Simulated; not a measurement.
# Pr3P5Ir2Ba, r2SCAN: a self-consistent calculation at fixed positions

Program: an electronic-structure code (development build), plane waves with its own PAW datasets. The cell is a stack of two films. It was generated, and needn't be a real material.

## Input

Lengths are in Å, energies in eV and positions fractional. Keys for the starting density, mixing and convergence are left out.

```yaml
crystal:
  lattice:
    - [4.250233, -0.114021, -0.054859]
    - [-0.114021, 4.217549, -0.056585]
    - [-0.215404, -0.22218, 16.900856]
  atoms:
    - { symbol: Pr, position: [0.105702, 0.645533, 0.115466] }
    - { symbol: Pr, position: [0.614745, 0.172258, 0.309241] }
    - { symbol: Pr, position: [0.127309, 0.651355, 0.517917] }
    - { symbol: P, position: [0.597148, 0.163233, 0.092623] }
    - { symbol: P, position: [0.068654, 0.650927, 0.318956] }
    - { symbol: P, position: [0.597298, 0.144773, 0.539551] }
    - { symbol: P, position: [0.590652, 0.456563, 0.964016] }
    - { symbol: P, position: [0.518244, 0.456674, 0.758841] }
    - { symbol: Ir, position: [0.539565, 0.980653, 0.681434] }
    - { symbol: Ir, position: [0.002938, 0.414075, 0.672286] }
    - { symbol: Ba, position: [0.048148, 0.968028, 0.841393] }
kpoints:
  mp_grid: { grid: [4, 4, 1], shift: [0.0, 0.0, 0.5] }
magnetization:
  spin_polarized: false
scf:
  occupations: { method: fermi_dirac, width: 0.0787 }
  lower_state_search: standard
hamiltonian:
  pseudopotentials: { kind: paw }
  xc: r2scan
basis:
  ecutwfc: 500
```

## Result

- Free energy: -54508.3140 eV per cell, -4955.3013 eV per atom (its zero depends on the PAW datasets)
- Energy extrapolated to zero smearing: -54507.9310 eV per cell
- Valence electrons: 108
- k-points at the start of the run: 10
- Spin: not polarised

Electrons near each atom are the smooth valence density's integral over a sphere (radii in Å: Pr 1.40, P 1.39, Ir 1.40, Ba 1.40). The spheres may overlap, only waves up to 11 Å⁻¹ are summed, and the values aren't ionic charges.

| Atom | Electrons |
|---|---|
| Pr 1 | 10.29 |
| Pr 2 | 10.31 |
| Pr 3 | 10.34 |
| P 4 | 4.40 |
| P 5 | 4.46 |
| P 6 | 4.48 |
| P 7 | 4.14 |
| P 8 | 4.66 |
| Ir 9 | 15.91 |
| Ir 10 | 15.81 |
| Ba 11 | 7.36 |

Long-wave Fourier components of the smooth valence density, as its integral over the cell times exp(-iG·r), in electrons:

| h k l | d, Å | Re | Im |
|---|---|---|---|
| 0 0 1 | 16.892 | -14.9 | 19.4 |
| 0 0 2 | 8.446 | -16.1 | -24.0 |
| 0 0 3 | 5.631 | 18.1 | -6.37 |
| 1 0 0 | 4.245 | 3.99 | -0.02 |
| 0 0 4 | 4.223 | -6.32 | 0.71 |
| 0 1 0 | 4.212 | -2.90 | -2.18 |
| 1 0 -1 | 4.143 | 0.07 | -1.19 |
| 0 1 -1 | 4.113 | -3.14 | -1.33 |
| 1 0 1 | 4.091 | -0.48 | 1.11 |
| 0 1 1 | 4.060 | 2.30 | 5.34 |
| 1 0 -2 | 3.834 | 7.98 | -2.93 |
| 0 1 -2 | 3.811 | -10.1 | 2.35 |
| 1 0 2 | 3.752 | 1.47 | -10.5 |
| 0 1 2 | 3.728 | -5.66 | 15.8 |

This state isn't known to be the ground state.
